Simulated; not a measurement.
# F6AuCs3, PBE: a self-consistent calculation at fixed positions

Program: an electronic-structure code (development build), plane waves with its own PAW datasets. The cell is a known structure type with other elements put in, then strained and with its atoms displaced. It was generated, and needn't be a real material.

## Input

Lengths are in Å, energies in eV and positions fractional. Keys for the starting density, mixing and convergence are left out.

```yaml
crystal:
  lattice:
    - [-0.005872, 6.724594, 0.039267]
    - [6.73963, -0.005872, -0.01211]
    - [3.375475, 3.331487, -4.753923]
  atoms:
    - { symbol: F, position: [0.990075, 0.278677, 0.008202] }
    - { symbol: F, position: [0.30626, 0.014824, 0.998162] }
    - { symbol: F, position: [0.996253, 0.747457, 0.005436] }
    - { symbol: F, position: [0.71895, 0.004899, 0.984236] }
    - { symbol: Au, position: [0.963285, 0.993548, 0.038605] }
    - { symbol: F, position: [0.217842, 0.197276, 0.585161] }
    - { symbol: F, position: [0.786163, 0.743701, 0.40163] }
    - { symbol: Cs, position: [0.510472, 0.533534, 0.997488] }
    - { symbol: Cs, position: [0.758354, 0.276172, 0.498721] }
    - { symbol: Cs, position: [0.233579, 0.742162, 0.578053] }
kpoints:
  mp_grid: { grid: [3, 4, 4], shift: [0.0, 0.0, 0.5] }
magnetization:
  spin_polarized: false
scf:
  occupations: { method: fermi_dirac }
  lower_state_search: "off"
hamiltonian:
  pseudopotentials: { kind: paw }
  xc: pbe
basis:
  ecutwfc: 420
```

## Result

- Free energy: -35010.1082 eV per cell, -3501.0108 eV per atom (its zero depends on the PAW datasets)
- Energy extrapolated to zero smearing: -35010.0391 eV per cell
- Valence electrons: 88
- k-points at the start of the run: 24
- Spin: not polarised

Electrons near each atom are the smooth valence density's integral over a sphere (radii in Å: F 0.96, Au 1.40, Cs 1.40). The spheres may overlap, only waves up to 11 Å⁻¹ are summed, and the values aren't ionic charges.

| Atom | Electrons |
|---|---|
| F 1 | 6.81 |
| F 2 | 6.67 |
| F 3 | 6.87 |
| F 4 | 6.81 |
| Au 5 | 19.41 |
| F 6 | 6.68 |
| F 7 | 6.87 |
| Cs 8 | 6.69 |
| Cs 9 | 6.73 |
| Cs 10 | 6.73 |

Long-wave Fourier components of the smooth valence density, as its integral over the cell times exp(-iG·r), in electrons:

| h k l | d, Å | Re | Im |
|---|---|---|---|
| 1 0 0 | 5.526 | 22.7 | 4.76 |
| 0 1 1 | 5.513 | 25.3 | -0.09 |
| 0 1 0 | 5.494 | 22.6 | 1.52 |
| 1 0 1 | 5.465 | 25.6 | -0.12 |
| 0 0 1 | 4.767 | 24.7 | -1.23 |
| 1 -1 0 | 4.764 | 17.3 | 0.01 |
| 1 1 1 | 4.756 | 16.6 | 5.10 |
| 1 -1 -1 | 3.388 | 9.16 | 10.2 |
| 1 1 0 | 3.377 | 7.79 | 0.60 |
| 0 2 1 | 3.370 | 33.8 | -0.08 |
| 2 0 1 | 3.362 | 36.8 | 2.58 |
| 1 1 2 | 3.357 | 8.34 | -8.84 |
| 1 -1 1 | 3.352 | 8.44 | 0.23 |
| 1 0 -1 | 2.886 | 5.98 | 6.53 |

This state isn't known to be the ground state.
